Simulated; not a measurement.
# PrB6, PBE +U: a self-consistent calculation at fixed positions

Program: an electronic-structure code (development build), plane waves with its own PAW datasets. The cell is strained, with displaced atoms. It was generated, and needn't be a real material.

## Input

Lengths are in Å, energies in eV and positions fractional. Keys for the starting density, mixing and convergence are left out.

```yaml
crystal:
  lattice:
    - [4.22175, -0.000414, 3.1e-05]
    - [-0.000414, 4.223138, 0.000143]
    - [3.1e-05, 0.000143, 4.22235]
  atoms:
    - { symbol: Pr, position: [0.998741, 0.01571, 0.97844] }
    - { symbol: B, position: [0.492543, 0.47791, 0.248302] }
    - { symbol: B, position: [0.459997, 0.50371, 0.795031] }
    - { symbol: B, position: [0.243531, 0.478458, 0.472259] }
    - { symbol: B, position: [0.804101, 0.556287, 0.501411] }
    - { symbol: B, position: [0.550025, 0.227223, 0.486577] }
    - { symbol: B, position: [0.507948, 0.85347, 0.484158] }
kpoints:
  mp_grid: { grid: [4, 4, 4], shift: [0.5, 0.5, 0.5] }
magnetization:
  spin_polarized: false
scf:
  occupations: { method: fermi_dirac }
hamiltonian:
  pseudopotentials: { kind: paw }
  xc: pbe
  hubbard:
    projectors: all-electron-ortho-atomic
    sites: [{ species: Pr, l: f, u_eff: 6.9 }]
basis:
  ecutwfc: 420
```

## Result

- Free energy: -7867.5559 eV per cell, -1123.9366 eV per atom (its zero depends on the PAW datasets)
- Energy extrapolated to zero smearing: -7867.5369 eV per cell
- Valence electrons: 31
- k-points at the start of the run: 32
- Spin: not polarised

Electrons near each atom are the smooth valence density's integral over a sphere (radii in Å: Pr 1.40, B 1.15). The spheres may overlap, only waves up to 11 Å⁻¹ are summed, and the values aren't ionic charges.

| Atom | Electrons |
|---|---|
| Pr 1 | 10.27 |
| B 2 | 4.02 |
| B 3 | 3.22 |
| B 4 | 3.84 |
| B 5 | 3.30 |
| B 6 | 3.98 |
| B 7 | 3.29 |

Eigenvalues of the Hubbard occupation matrices (for one spin):

- Pr 1 4f: 0.01 0.01 0.01 0.01 0.01 0.02 0.99

Long-wave Fourier components of the smooth valence density, as its integral over the cell times exp(-iG·r), in electrons:

| h k l | d, Å | Re | Im |
|---|---|---|---|
| 0 1 0 | 4.223 | 1.43 | -1.04 |
| 0 0 1 | 4.222 | 0.38 | 0.26 |
| 1 0 0 | 4.222 | 0.73 | 0.07 |
| 0 1 1 | 2.986 | 6.41 | 0.50 |
| 1 -1 0 | 2.986 | 6.95 | 0.74 |
| 0 1 -1 | 2.986 | 6.85 | -1.50 |
| 1 0 1 | 2.986 | 7.29 | 0.68 |
| 1 1 0 | 2.985 | 6.40 | 0.90 |
| 1 0 -1 | 2.985 | 7.21 | -1.66 |
| 1 -1 -1 | 2.438 | 5.16 | 0.13 |
| 1 -1 1 | 2.438 | 4.70 | 1.01 |
| 1 1 1 | 2.438 | 5.57 | -0.39 |
| 1 1 -1 | 2.438 | 5.09 | -1.31 |
| 0 2 0 | 2.112 | 4.44 | -0.12 |

This state isn't known to be the ground state.
